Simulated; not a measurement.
# Lu4Pb2Pd4, a composed functional: a self-consistent calculation at fixed positions

Program: an electronic-structure code (development build), plane waves with its own PAW datasets. The cell is a known structure type with other elements put in, at an estimated volume. It was generated, and needn't be a real material.

## Input

Lengths are in Å, energies in eV and positions fractional. Keys for the starting density, mixing and convergence are left out.

```yaml
crystal:
  lattice:
    - [7.569489, 0.0, 0.0]
    - [0.0, 7.569489, 0.0]
    - [0.0, 0.0, 3.57176]
  atoms:
    - { symbol: Lu, position: [0.1726, 0.6726, 0.5] }
    - { symbol: Lu, position: [0.3274, 0.1726, 0.5] }
    - { symbol: Lu, position: [0.8274, 0.3274, 0.5] }
    - { symbol: Lu, position: [0.6726, 0.8274, 0.5] }
    - { symbol: Pb, position: [0.0, 0.0, 0.0] }
    - { symbol: Pb, position: [0.5, 0.5, 0.0] }
    - { symbol: Pd, position: [0.3741, 0.8741, 0.0] }
    - { symbol: Pd, position: [0.1259, 0.3741, 0.0] }
    - { symbol: Pd, position: [0.6259, 0.1259, 0.0] }
    - { symbol: Pd, position: [0.8741, 0.6259, 0.0] }
kpoints:
  mp_grid: { grid: [3, 3, 5], shift: [0.5, 0.5, 0.0] }
magnetization:
  spin_polarized: false
scf:
  occupations: { method: fermi_dirac }
  lower_state_search: "off"
hamiltonian:
  pseudopotentials: { kind: paw }
  xc: { exchange: r2scan, correlation: pbe }
basis:
  ecutwfc: 500
```

## Result

- Free energy: -110753.0834 eV per cell, -11075.3083 eV per atom (its zero depends on the PAW datasets)
- Energy extrapolated to zero smearing: -110752.9878 eV per cell
- Valence electrons: 200
- k-points at the start of the run: 9
- Spin: not polarised

Electrons near each atom are the smooth valence density's integral over a sphere (radii in Å: Lu 1.40, Pb 1.40, Pd 1.40). The spheres may overlap, only waves up to 11 Å⁻¹ are summed, and the values aren't ionic charges.

| Atom | Electrons |
|---|---|
| Lu 1 | 22.92 |
| Lu 2 | 22.92 |
| Lu 3 | 22.92 |
| Lu 4 | 22.92 |
| Pb 5 | 12.17 |
| Pb 6 | 12.17 |
| Pd 7 | 17.51 |
| Pd 8 | 17.51 |
| Pd 9 | 17.51 |
| Pd 10 | 17.51 |

Long-wave Fourier components of the smooth valence density, as its integral over the cell times exp(-iG·r), in electrons:

| h k l | d, Å | Re | Im |
|---|---|---|---|
| 1 1 0 | 5.352 | -27.4 | 0.00 |
| 1 -1 0 | 5.352 | -27.4 | 0.00 |
| 0 2 0 | 3.785 | -25.6 | 0.00 |
| 2 0 0 | 3.785 | -25.6 | 0.00 |
| 0 0 1 | 3.572 | -4.62 | 0.00 |
| 1 2 0 | 3.385 | -17.3 | 0.00 |
| 1 -2 0 | 3.385 | 17.3 | 0.00 |
| 2 1 0 | 3.385 | 17.3 | 0.00 |
| 2 -1 0 | 3.385 | -17.3 | 0.00 |
| 1 1 1 | 2.971 | 6.87 | 0.00 |
| 1 1 -1 | 2.971 | 6.87 | 0.00 |
| 1 -1 1 | 2.971 | 6.87 | 0.00 |
| 1 -1 -1 | 2.971 | 6.87 | 0.00 |
| 2 2 0 | 2.676 | 33.6 | 0.00 |

This state isn't known to be the ground state.
